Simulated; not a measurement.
# CmO2, r2SCAN +U with spin-orbit coupling: a self-consistent calculation at fixed positions

Program: an electronic-structure code (development build), plane waves with its own PAW datasets. The cell is strained, with displaced atoms. It was generated, and needn't be a real material.

## Input

Lengths are in Å, energies in eV and positions fractional. Keys for the starting density, mixing and convergence are left out.

```yaml
crystal:
  lattice:
    - [0.008586, 2.75137, 2.751919]
    - [2.730038, -0.049245, 2.80975]
    - [2.724423, 2.803586, -0.04363]
  atoms:
    - { symbol: Cm, position: [0.949865, 0.964641, 0.025951], spin: 7, spin_axis: [0.69687, 0.71711, -0.01116] }
    - { symbol: O, position: [0.276075, 0.230301, 0.294619] }
    - { symbol: O, position: [0.707002, 0.725621, 0.716408] }
kpoints:
  mp_grid: { grid: [6, 6, 6], shift: [0.5, 0.5, 0.5] }
magnetization:
  noncollinear: true
  spin_orbit: true
scf:
  occupations: { method: fermi_dirac }
hamiltonian:
  pseudopotentials: { kind: paw_fr }
  xc: r2scan
  hubbard:
    projectors: all-electron-ortho-atomic
    sites: [{ species: Cm, l: f, u_eff: 3.31 }]
basis:
  ecutwfc: 500
```

## Result

- Free energy: -17314.1937 eV per cell, -5771.3979 eV per atom (its zero depends on the PAW datasets)
- Energy extrapolated to zero smearing: -17314.1759 eV per cell
- Valence electrons: 30
- k-points at the start of the run: 216
- Spin: spinor wavefunctions
- Total spin moment of the cell: about (4.1, 4.2, -0.1) μB

Electrons near each atom are the smooth valence density's integral over a sphere (radii in Å: Cm 1.40, O 0.95). The spheres may overlap, only waves up to 11 Å⁻¹ are summed, and the values aren't ionic charges. The spin moments are the program's own, under a smooth weight round each atom that overlaps its neighbours', so an atom can show some of a neighbour's spin and they needn't add up to the total.

| Atom | Electrons | Spin moment (x, y, z), μB |
|---|---|---|
| Cm 1 | 15.36 | 4.06, 4.18, -0.06 |
| O 2 | 5.69 | -0.05, -0.05, 0.00 |
| O 3 | 5.66 | -0.09, -0.09, 0.00 |

Eigenvalues of the Hubbard occupation matrices (spin and orbital together):

- Cm 1 5f: 0.01 0.01 0.01 0.02 0.02 0.02 0.07 0.78 0.98 0.99 0.99 1.00 1.00 1.00

Long-wave Fourier components of the smooth valence density, as the integral over the cell of the density times exp(-iG·r), in electrons:

| h k l | d, Å | Re | Im |
|---|---|---|---|
| 0 1 0 | 3.246 | 9.90 | 2.24 |
| 0 0 1 | 3.238 | 7.81 | -1.57 |
| 1 1 1 | 3.173 | 13.7 | 4.36 |
| 1 0 0 | 3.159 | 7.51 | 2.98 |
| 1 1 0 | 2.801 | -0.65 | 2.94 |
| 1 0 1 | 2.801 | 0.98 | 1.20 |
| 0 1 1 | 2.723 | 0.42 | -0.34 |
| 0 1 -1 | 2.017 | 11.0 | 3.10 |
| 1 2 1 | 1.958 | 9.23 | 4.44 |
| 1 1 2 | 1.954 | 9.44 | 1.63 |
| 1 -1 0 | 1.951 | 10.9 | -0.03 |
| 1 0 -1 | 1.948 | 10.4 | 2.86 |
| 2 1 1 | 1.946 | 8.38 | 4.23 |
| 1 2 0 | 1.704 | 3.87 | 3.01 |

This state isn't known to be the ground state. An open f shell has many self-consistent states, and a run often ends in a higher one.
